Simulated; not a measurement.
# Au4I2, a composed functional: a self-consistent calculation at fixed positions

Program: an electronic-structure code (development build), plane waves with its own PAW datasets. The cell is a known structure type with other elements put in, then strained and with its atoms displaced. It was generated, and needn't be a real material.

## Input

Lengths are in Å, energies in eV and positions fractional. Keys for the starting density, mixing and convergence are left out.

```yaml
crystal:
  lattice:
    - [0.028347, 0.116373, 5.717275]
    - [5.716299, -0.110313, 0.0283]
    - [2.740383, 5.231804, -2.735385]
  atoms:
    - { symbol: Au, position: [0.116465, 0.098878, 0.245512] }
    - { symbol: Au, position: [0.856851, 0.882046, 0.762989] }
    - { symbol: Au, position: [0.379583, 0.341285, 0.793136] }
    - { symbol: Au, position: [0.60964, 0.672592, 0.206177] }
    - { symbol: I, position: [0.239491, 0.974178, 0.009181] }
    - { symbol: I, position: [0.727131, 0.018047, 0.007167] }
kpoints:
  mp_grid: { grid: [4, 4, 4], shift: [0.0, 0.5, 0.5] }
magnetization:
  spin_polarized: false
scf:
  occupations: { method: gaussian, width: 0.1581 }
  lower_state_search: "off"
hamiltonian:
  pseudopotentials: { kind: paw }
  xc: { exchange: r2scan, correlation: pbesol }
basis:
  ecutwfc: 500
```

## Result

- Free energy: -67765.8708 eV per cell, -11294.3118 eV per atom (its zero depends on the PAW datasets)
- Energy extrapolated to zero smearing: -67765.8491 eV per cell
- Valence electrons: 110
- k-points at the start of the run: 32
- Spin: not polarised

Electrons near each atom are the smooth valence density's integral over a sphere (radii in Å: Au 1.40, I 1.40). The spheres may overlap, only waves up to 11 Å⁻¹ are summed, and the values aren't ionic charges.

| Atom | Electrons |
|---|---|
| Au 1 | 18.28 |
| Au 2 | 18.15 |
| Au 3 | 18.30 |
| Au 4 | 18.48 |
| I 5 | 16.14 |
| I 6 | 16.35 |

Long-wave Fourier components of the smooth valence density, as its integral over the cell times exp(-iG·r), in electrons:

| h k l | d, Å | Re | Im |
|---|---|---|---|
| 0 0 1 | 5.339 | 38.2 | -1.42 |
| 1 0 0 | 5.126 | -3.15 | 0.91 |
| 0 1 0 | 5.121 | 35.8 | 2.84 |
| 0 1 1 | 4.957 | 30.2 | -2.24 |
| 1 0 -1 | 4.954 | -3.31 | 1.69 |
| 1 1 0 | 4.062 | -0.99 | 0.72 |
| 1 -1 -1 | 4.018 | -0.02 | -0.44 |
| 1 -1 0 | 3.301 | 45.2 | 2.12 |
| 1 1 1 | 3.235 | -47.4 | -2.52 |
| 1 1 -1 | 3.231 | 48.9 | 4.32 |
| 1 -1 -2 | 3.127 | -50.4 | -4.14 |
| 1 0 1 | 3.078 | -7.07 | -0.65 |
| 0 1 -1 | 3.075 | 13.1 | 4.01 |
| 0 1 2 | 2.969 | 20.4 | -2.49 |

This state isn't known to be the ground state.
